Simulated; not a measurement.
# Nb2Cl6, PBE +U: a self-consistent calculation at fixed positions

Program: an electronic-structure code (development build), plane waves with its own PAW datasets. The cell is a known structure type with other elements put in, at an estimated volume. It was generated, and needn't be a real material.

## Input

Lengths are in Å, energies in eV and positions fractional. Keys for the starting density, mixing and convergence are left out.

```yaml
crystal:
  lattice:
    - [4.981333, 4.981333, 0.0]
    - [4.981333, -4.981333, 0.0]
    - [0.0, 0.0, 4.981333]
  atoms:
    - { symbol: Nb, position: [0.0, 0.0, 0.0], spin: 1.0 }
    - { symbol: Nb, position: [0.5, 0.5, 0.0], spin: -1.0 }
    - { symbol: Cl, position: [0.25, 0.25, 0.0] }
    - { symbol: Cl, position: [0.75, 0.75, 0.0] }
    - { symbol: Cl, position: [0.25, 0.75, 0.0] }
    - { symbol: Cl, position: [0.75, 0.25, 0.0] }
    - { symbol: Cl, position: [0.0, 0.0, 0.5] }
    - { symbol: Cl, position: [0.5, 0.5, 0.5] }
kpoints:
  mp_grid: { grid: [3, 3, 4], shift: [0.0, 0.0, 0.5] }
magnetization:
  spin_polarized: true
  magnetic_field: -38.42
scf:
  occupations: { method: fermi_dirac }
hamiltonian:
  pseudopotentials: { kind: paw }
  xc: pbe
  hubbard:
    projectors: all-electron-ortho-atomic
    sites: [{ species: Nb, l: d, u_eff: 1.85 }]
basis:
  ecutwfc: 420
```

## Result

- Free energy: -15586.4479 eV per cell, -1948.3060 eV per atom (its zero depends on the PAW datasets)
- Energy extrapolated to zero smearing: -15586.4068 eV per cell
- Valence electrons: 68
- k-points at the start of the run: 6
- Spin: collinear
- Total spin moment of the cell: about 0.0 μB

Electrons near each atom are the smooth valence density's integral over a sphere (radii in Å: Nb 1.40, Cl 1.28). The spheres may overlap, only waves up to 11 Å⁻¹ are summed, and the values aren't ionic charges. The spin moments are the program's own, from other spheres that don't overlap.

| Atom | Electrons | Spin moment, μB |
|---|---|---|
| Nb 1 | 11.14 | 1.22 |
| Nb 2 | 11.14 | -1.23 |
| Cl 3 | 6.29 | 0.00 |
| Cl 4 | 6.29 | 0.00 |
| Cl 5 | 6.29 | 0.00 |
| Cl 6 | 6.29 | 0.00 |
| Cl 7 | 6.26 | -0.05 |
| Cl 8 | 6.26 | 0.05 |

Long-wave Fourier components of the smooth valence density, as the integral over the cell of the density times exp(-iG·r), in electrons:

| h k l | d, Å | Re | Im |
|---|---|---|---|
| 0 0 1 | 4.981 | 30.4 | 0.00 |
| 1 1 0 | 4.981 | 30.2 | 0.00 |
| 1 -1 0 | 4.981 | 30.2 | 0.00 |
| 0 2 0 | 3.522 | 6.93 | 0.00 |
| 1 1 1 | 3.522 | 7.03 | 0.00 |
| 1 1 -1 | 3.522 | 7.03 | 0.00 |
| 1 -1 1 | 3.522 | 7.03 | 0.00 |
| 1 -1 -1 | 3.522 | 7.03 | 0.00 |
| 2 0 0 | 3.522 | 6.93 | 0.00 |
| 0 2 1 | 2.876 | -6.87 | 0.00 |
| 0 2 -1 | 2.876 | -6.87 | 0.00 |
| 2 0 1 | 2.876 | -6.87 | 0.00 |
| 2 0 -1 | 2.876 | -6.87 | 0.00 |
| 0 0 2 | 2.491 | 26.2 | 0.00 |

This state isn't known to be the ground state.
